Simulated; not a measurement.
# S2CeNa, HSE06: a self-consistent calculation at fixed positions

Program: an electronic-structure code (development build), plane waves with its own PAW datasets. The cell is a known structure type with other elements put in, at an estimated volume. It was generated, and needn't be a real material.

## Input

Lengths are in Å, energies in eV and positions fractional. Keys for the starting density, mixing and convergence are left out.

```yaml
crystal:
  lattice:
    - [2.043224, 3.538964, 0.0]
    - [-2.043224, 3.538964, 0.0]
    - [0.0, -2.359309, 6.909303]
  atoms:
    - { symbol: S, position: [0.258, 0.258, 0.774] }
    - { symbol: S, position: [0.742, 0.742, 0.226] }
    - { symbol: Ce, position: [0.0, 0.0, 0.0], spin: 1.0 }
    - { symbol: Na, position: [0.5, 0.5, 0.5] }
kpoints:
  mp_grid: { grid: [5, 5, 3], shift: [0, 0, 0] }
magnetization:
  spin_polarized: true
scf:
  occupations: { method: fermi_dirac, width: 0.0231 }
hamiltonian:
  pseudopotentials: { kind: paw }
  xc: hse06
basis:
  ecutwfc: 420
```

## Result

- Free energy: -9878.6989 eV per cell, -2469.6747 eV per atom (its zero depends on the PAW datasets)
- Energy extrapolated to zero smearing: -9878.6989 eV per cell
- Valence electrons: 33
- k-points at the start of the run: 24
- Spin: collinear
- Total spin moment of the cell: about 1.0 μB

Electrons near each atom are the smooth valence density's integral over a sphere (radii in Å: S 1.32, Ce 1.40, Na 1.40). The spheres may overlap, only waves up to 11 Å⁻¹ are summed, and the values aren't ionic charges. The spin moments are the program's own, from other spheres that don't overlap.

| Atom | Electrons | Spin moment, μB |
|---|---|---|
| S 1 | 5.42 | -0.01 |
| S 2 | 5.42 | -0.01 |
| Ce 3 | 9.28 | 0.98 |
| Na 4 | 8.19 | 0.00 |

Long-wave Fourier components of the smooth valence density, as its integral over the cell times exp(-iG·r), in electrons:

| h k l | d, Å | Re | Im |
|---|---|---|---|
| 0 0 1 | 6.909 | 2.99 | 0.00 |
| 0 1 0 | 3.489 | -1.70 | 0.00 |
| 1 1 -1 | 3.489 | -1.70 | 0.00 |
| 1 0 0 | 3.489 | -1.70 | 0.00 |
| 0 0 2 | 3.455 | 6.28 | 0.00 |
| 0 1 -1 | 3.349 | 5.94 | 0.00 |
| 1 0 -1 | 3.349 | 5.94 | 0.00 |
| 1 1 0 | 3.349 | 5.94 | 0.00 |
| 0 1 1 | 2.922 | 16.0 | 0.00 |
| 1 1 -2 | 2.922 | 16.0 | 0.00 |
| 1 0 1 | 2.922 | 16.0 | 0.00 |
| 0 1 -2 | 2.692 | -3.71 | 0.00 |
| 1 0 -2 | 2.692 | -3.71 | 0.00 |
| 1 1 1 | 2.692 | -3.71 | 0.00 |

This state isn't known to be the ground state. A hybrid can settle in a wrong state on a partly filled d or f shell, so these values are doubtful.
